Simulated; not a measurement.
# KClO3, a composed functional: a self-consistent calculation at fixed positions

Program: an electronic-structure code (development build), plane waves with its own PAW datasets. The cell is a known structure type with other elements put in, then strained and with its atoms displaced. It was generated, and needn't be a real material.

## Input

Lengths are in Å, energies in eV and positions fractional. Keys for the starting density, mixing and convergence are left out.

```yaml
crystal:
  lattice:
    - [4.347618, 0.016277, 0.018016]
    - [0.319514, 4.324535, 0.002702]
    - [0.32227, 0.284496, 4.306326]
  atoms:
    - { symbol: K, position: [0.996632, 0.99979, 0.002426] }
    - { symbol: Cl, position: [0.500183, 0.493227, 0.501264] }
    - { symbol: O, position: [0.600196, 0.573955, 0.12989] }
    - { symbol: O, position: [0.107854, 0.601785, 0.570714] }
    - { symbol: O, position: [0.596779, 0.113864, 0.575232] }
kpoints:
  mp_grid: { grid: [4, 4, 4], shift: [0.5, 0.0, 0.5] }
magnetization:
  spin_polarized: false
scf:
  occupations: { method: fermi_dirac }
  lower_state_search: "off"
hamiltonian:
  pseudopotentials: { kind: paw }
  xc: { exchange: { pbe: 0.82, slater: 0.18 }, correlation: vwn5 }
basis:
  ecutwfc: 420
```

## Result

- Free energy: -4345.1719 eV per cell, -869.0344 eV per atom (its zero depends on the PAW datasets)
- Energy extrapolated to zero smearing: -4345.1719 eV per cell
- Valence electrons: 34
- k-points at the start of the run: 32
- Spin: not polarised

Electrons near each atom are the smooth valence density's integral over a sphere (radii in Å: K 1.40, Cl 1.28, O 0.95). The spheres may overlap, only waves up to 11 Å⁻¹ are summed, and the values aren't ionic charges.

| Atom | Electrons |
|---|---|
| K 1 | 7.85 |
| Cl 2 | 7.04 |
| O 3 | 5.62 |
| O 4 | 5.54 |
| O 5 | 5.59 |

Long-wave Fourier components of the smooth valence density, as the integral over the cell of the density times exp(-iG·r), in electrons:

| h k l | d, Å | Re | Im |
|---|---|---|---|
| 1 0 0 | 4.323 | -2.48 | 2.95 |
| 0 1 0 | 4.314 | -2.98 | 1.88 |
| 0 0 1 | 4.305 | -3.85 | 0.79 |
| 1 1 0 | 3.170 | 8.56 | 4.98 |
| 1 0 1 | 3.169 | 8.31 | 4.57 |
| 0 1 1 | 3.153 | 7.79 | 4.55 |
| 0 1 -1 | 2.951 | 3.89 | -1.05 |
| 1 -1 0 | 2.949 | 3.48 | -1.05 |
| 1 0 -1 | 2.944 | 3.70 | -0.15 |
| 1 1 1 | 2.688 | -1.07 | -11.7 |
| 1 -1 1 | 2.439 | 10.7 | -6.04 |
| 1 1 -1 | 2.436 | 10.3 | -6.64 |
| 1 -1 -1 | 2.427 | 11.4 | 5.99 |
| 2 0 0 | 2.161 | 7.96 | -9.42 |

This state isn't known to be the ground state.
